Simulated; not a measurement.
# Tm2Sb2, PBEsol +U: a self-consistent calculation at fixed positions

Program: an electronic-structure code (development build), plane waves with its own PAW datasets. The cell is a known structure type with other elements put in, at an estimated volume. It was generated, and needn't be a real material.

## Input

Lengths are in Å, energies in eV and positions fractional. Keys for the starting density, mixing and convergence are left out.

```yaml
crystal:
  lattice:
    - [6.22592969, 3.11296485, 3.11296485]
    - [3.11296485, 6.22592969, 3.11296485]
    - [3.11296485, 3.11296485, 6.22592969]
  atoms:
    - { symbol: Tm, position: [0.0, 0.0, 0.0], spin: 2.0 }
    - { symbol: Tm, position: [0.5, 0.5, 0.5], spin: -2.0 }
    - { symbol: Sb, position: [0.25, 0.25, 0.25] }
    - { symbol: Sb, position: [0.75, 0.75, 0.75] }
kpoints:
  mp_grid: { grid: [5, 5, 5], shift: [0.5, 0.5, 0.5] }
magnetization:
  spin_polarized: true
scf:
  occupations: { method: fermi_dirac, width: 0.0585 }
hamiltonian:
  pseudopotentials: { kind: paw }
  xc: pbesol
  hubbard:
    projectors: all-electron-ortho-atomic
    sites: [{ species: Tm, l: f, u_eff: 4.73 }]
basis:
  ecutwfc: 420
```

## Result

- Free energy: -38409.3487 eV per cell, -9602.3372 eV per atom (its zero depends on the PAW datasets)
- Energy extrapolated to zero smearing: -38409.3113 eV per cell
- Valence electrons: 76
- k-points at the start of the run: 63 (the crystal's symmetry wasn't imposed)
- Spin: collinear
- Total spin moment of the cell: about 0.0 μB

Electrons near each atom are the smooth valence density's integral over a sphere (radii in Å: Tm 1.40, Sb 1.40). The spheres may overlap, only waves up to 11 Å⁻¹ are summed, and the values aren't ionic charges. The spin moments are the program's own, from other spheres that don't overlap.

| Atom | Electrons | Spin moment, μB |
|---|---|---|
| Tm 1 | 20.78 | 1.48 |
| Tm 2 | 20.78 | -1.48 |
| Sb 3 | 13.27 | 0.00 |
| Sb 4 | 13.27 | 0.00 |

Long-wave Fourier components of the smooth valence density, as its integral over the cell times exp(-iG·r), in electrons:

| h k l | d, Å | Re | Im |
|---|---|---|---|
| 2 2 2 | 3.595 | 14.0 | 0.00 |
| 1 0 1 | 3.595 | 14.0 | 0.00 |
| 1 1 0 | 3.595 | 14.0 | 0.00 |
| 0 1 1 | 3.595 | 14.0 | 0.00 |
| 1 2 1 | 3.113 | 50.4 | 0.00 |
| 2 1 1 | 3.113 | 50.3 | 0.00 |
| 1 1 2 | 3.113 | 50.3 | 0.00 |
| 2 3 3 | 2.201 | 38.4 | 0.00 |
| 3 2 3 | 2.201 | 38.4 | 0.00 |
| 3 3 2 | 2.201 | 38.4 | 0.00 |
| 0 1 -1 | 2.201 | 38.4 | 0.00 |
| 1 -1 0 | 2.201 | 38.4 | 0.00 |
| 1 0 -1 | 2.201 | 38.4 | 0.00 |
| 3 4 3 | 1.877 | 11.1 | 0.00 |

This state isn't known to be the ground state. An open f shell has many self-consistent states, and a run often ends in a higher one.
